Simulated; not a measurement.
# O2S2La2Ru2, PBE with spin-orbit coupling: a self-consistent calculation at fixed positions

Program: an electronic-structure code (development build), plane waves with its own PAW datasets. The cell is a known structure type with other elements put in, at an estimated volume. It was generated, and needn't be a real material.

## Input

Lengths are in Å, energies in eV and positions fractional. Keys for the starting density, mixing and convergence are left out.

```yaml
crystal:
  lattice:
    - [4.025945, 0.0, 0.0]
    - [0.0, 4.025945, 0.0]
    - [0.0, 0.0, 8.58072]
  atoms:
    - { symbol: O, position: [0.25, 0.75, 0.0] }
    - { symbol: O, position: [0.75, 0.25, 0.0] }
    - { symbol: S, position: [0.25, 0.25, 0.661] }
    - { symbol: S, position: [0.75, 0.75, 0.339] }
    - { symbol: La, position: [0.25, 0.25, 0.1478] }
    - { symbol: La, position: [0.75, 0.75, 0.8522] }
    - { symbol: Ru, position: [0.25, 0.75, 0.5] }
    - { symbol: Ru, position: [0.75, 0.25, 0.5] }
kpoints:
  mp_grid: { grid: [5, 5, 2], shift: [0.5, 0.5, 0.5] }
magnetization:
  noncollinear: true
  spin_orbit: true
scf:
  occupations: { method: methfessel_paxton, width: 0.013 }
hamiltonian:
  pseudopotentials: { kind: paw_fr }
  xc: pbe
basis:
  ecutwfc: 420
```

## Result

- Free energy: -27220.4230 eV per cell, -3402.5529 eV per atom (its zero depends on the PAW datasets)
- Energy extrapolated to zero smearing: -27220.4229 eV per cell
- Valence electrons: 78
- k-points at the start of the run: 6
- Spin: spinor wavefunctions, with every site's spin moment under 0.01 μB

Electrons near each atom are the smooth valence density's integral over a sphere (radii in Å: O 0.95, S 1.32, La 1.40, Ru 1.40). The spheres may overlap, only waves up to 11 Å⁻¹ are summed, and the values aren't ionic charges.

| Atom | Electrons |
|---|---|
| O 1 | 5.71 |
| O 2 | 5.71 |
| S 3 | 5.53 |
| S 4 | 5.53 |
| La 5 | 8.29 |
| La 6 | 8.29 |
| Ru 7 | 15.23 |
| Ru 8 | 15.23 |

Long-wave Fourier components of the smooth valence density, as its integral over the cell times exp(-iG·r), in electrons:

| h k l | d, Å | Re | Im |
|---|---|---|---|
| 0 0 1 | 8.581 | -12.6 | 0.00 |
| 0 0 2 | 4.290 | 28.3 | 0.00 |
| 0 1 1 | 3.645 | -2.84 | 0.00 |
| 0 1 -1 | 3.645 | 2.84 | 0.00 |
| 1 0 1 | 3.645 | -2.84 | 0.00 |
| 1 0 -1 | 3.645 | 2.84 | 0.00 |
| 0 1 2 | 2.936 | -11.9 | 0.00 |
| 0 1 -2 | 2.936 | 11.9 | 0.00 |
| 1 0 2 | 2.936 | -11.9 | 0.00 |
| 1 0 -2 | 2.936 | 11.9 | 0.00 |
| 0 0 3 | 2.860 | -11.8 | 0.00 |
| 1 1 0 | 2.847 | 15.1 | 0.00 |
| 1 -1 0 | 2.847 | -15.1 | 0.00 |
| 1 1 1 | 2.702 | -10.7 | 0.00 |

This state isn't known to be the ground state.
